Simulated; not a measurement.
# Ga, r2SCAN: a self-consistent calculation at fixed positions

Program: an electronic-structure code (development build), plane waves with its own PAW datasets. The system is an isolated atom, molecule or cluster in a periodic box.

## Input

Lengths are in Å, energies in eV and positions fractional. Keys for the starting density, mixing and convergence are left out.

```yaml
crystal:
  lattice:
    - [9.528732, 0.0, 0.0]
    - [0.0, 9.528732, 0.0]
    - [0.0, 0.0, 9.528732]
  atoms:
    - { symbol: Ga, position: [0.5, 0.5, 0.5], spin: 1.0 }
kpoints:
  mp_grid: { grid: [1, 1, 1], shift: [0.0, 0.0, 0.0] }
magnetization:
  spin_polarized: true
scf:
  occupations: { method: fermi_dirac }
hamiltonian:
  pseudopotentials: { kind: paw }
  xc: r2scan
basis:
  ecutwfc: 500
```

## Result

- Free energy: -3787.4312 eV per cell, -3787.4312 eV per atom (its zero depends on the PAW datasets)
- Energy extrapolated to zero smearing: -3787.4125 eV per cell
- Valence electrons: 13
- k-points at the start of the run: 1 (the crystal's symmetry wasn't imposed)
- Spin: collinear
- Total spin moment of the cell: about 1.0 μB

Electrons near each atom are the smooth valence density's integral over a sphere (radii in Å: Ga 1.40). The spheres may overlap, only waves up to 11 Å⁻¹ are summed, and the values aren't ionic charges. The spin moments are the program's own, from other spheres that don't overlap.

| Atom | Electrons | Spin moment, μB |
|---|---|---|
| Ga 1 | 11.50 | 0.99 |

Long-wave Fourier components of the smooth valence density, as its integral over the cell times exp(-iG·r), in electrons:

| h k l | d, Å | Re | Im |
|---|---|---|---|
| 0 0 1 | 9.529 | -12.4 | 0.00 |
| 0 1 0 | 9.529 | -12.4 | 0.00 |
| 1 0 0 | 9.529 | -12.4 | 0.00 |
| 0 1 1 | 6.738 | 11.7 | 0.00 |
| 0 1 -1 | 6.738 | 11.9 | 0.00 |
| 1 0 1 | 6.738 | 11.7 | 0.00 |
| 1 0 -1 | 6.738 | 11.9 | 0.00 |
| 1 1 0 | 6.738 | 11.7 | 0.00 |
| 1 -1 0 | 6.738 | 11.9 | 0.00 |
| 1 1 1 | 5.501 | -11.0 | 0.00 |
| 1 1 -1 | 5.501 | -11.4 | 0.00 |
| 1 -1 1 | 5.501 | -11.4 | 0.00 |
| 1 -1 -1 | 5.501 | -11.4 | 0.00 |
| 0 0 2 | 4.764 | 10.9 | 0.00 |

This state isn't known to be the ground state.
